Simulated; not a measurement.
# Cs2Ir2Cl6, r2SCAN: a self-consistent calculation at fixed positions

Program: an electronic-structure code (development build), plane waves with its own PAW datasets. The cell is a known structure type with other elements put in, at an estimated volume. It was generated, and needn't be a real material.

## Input

Lengths are in Å, energies in eV and positions fractional. Keys for the starting density, mixing and convergence are left out.

```yaml
crystal:
  lattice:
    - [7.35350474, 0.0, 0.0]
    - [-3.67675237, 6.36832449, 0.0]
    - [0.0, 0.0, 6.16038408]
  atoms:
    - { symbol: Cs, position: [0.3333, 0.6667, 0.75] }
    - { symbol: Cs, position: [0.6666, 0.3333, 0.25] }
    - { symbol: Ir, position: [0.0, 0.0, 0.0] }
    - { symbol: Ir, position: [0.0, 0.0, 0.5] }
    - { symbol: Cl, position: [0.15948, 0.31895, 0.25] }
    - { symbol: Cl, position: [0.84053, 0.15948, 0.75] }
    - { symbol: Cl, position: [0.68105, 0.84053, 0.25] }
    - { symbol: Cl, position: [0.84052, 0.68105, 0.75] }
    - { symbol: Cl, position: [0.15947, 0.84052, 0.25] }
    - { symbol: Cl, position: [0.31895, 0.15947, 0.75] }
kpoints:
  mp_grid: { grid: [3, 3, 3], shift: [0.0, 0.0, 0.0] }
magnetization:
  spin_polarized: false
scf:
  occupations: { method: fermi_dirac }
  lower_state_search: "off"
hamiltonian:
  pseudopotentials: { kind: paw }
  xc: r2scan
basis:
  ecutwfc: 500
```

## Result

- Free energy: -41779.8636 eV per cell, -4177.9864 eV per atom (its zero depends on the PAW datasets)
- Energy extrapolated to zero smearing: -41779.7307 eV per cell
- Valence electrons: 94
- k-points at the start of the run: 8
- Spin: not polarised

Electrons near each atom are the smooth valence density's integral over a sphere (radii in Å: Cs 1.40, Ir 1.40, Cl 1.28). The spheres may overlap, only waves up to 11 Å⁻¹ are summed, and the values aren't ionic charges.

| Atom | Electrons |
|---|---|
| Cs 1 | 6.67 |
| Cs 2 | 6.67 |
| Ir 3 | 15.68 |
| Ir 4 | 15.68 |
| Cl 5 | 6.22 |
| Cl 6 | 6.22 |
| Cl 7 | 6.22 |
| Cl 8 | 6.22 |
| Cl 9 | 6.22 |
| Cl 10 | 6.22 |

Long-wave Fourier components of the smooth valence density, as its integral over the cell times exp(-iG·r), in electrons:

| h k l | d, Å | Re | Im |
|---|---|---|---|
| 0 1 0 | 6.368 | 30.9 | 0.00 |
| 1 0 0 | 6.368 | 30.9 | 0.00 |
| 1 -1 0 | 6.368 | 30.9 | 0.00 |
| 0 1 1 | 4.428 | -1.02 | 0.00 |
| 0 1 -1 | 4.428 | 1.02 | 0.00 |
| 1 0 1 | 4.428 | 1.02 | 0.00 |
| 1 0 -1 | 4.428 | -1.02 | 0.00 |
| 1 -1 1 | 4.428 | -1.02 | 0.00 |
| 1 -1 -1 | 4.428 | 1.02 | 0.00 |
| 1 1 0 | 3.677 | 22.9 | 0.00 |
| 1 -2 0 | 3.677 | 22.9 | 0.00 |
| 2 -1 0 | 3.677 | 22.9 | 0.01 |
| 0 2 0 | 3.184 | 6.37 | 0.00 |
| 2 0 0 | 3.184 | 6.38 | 0.00 |

This state isn't known to be the ground state.
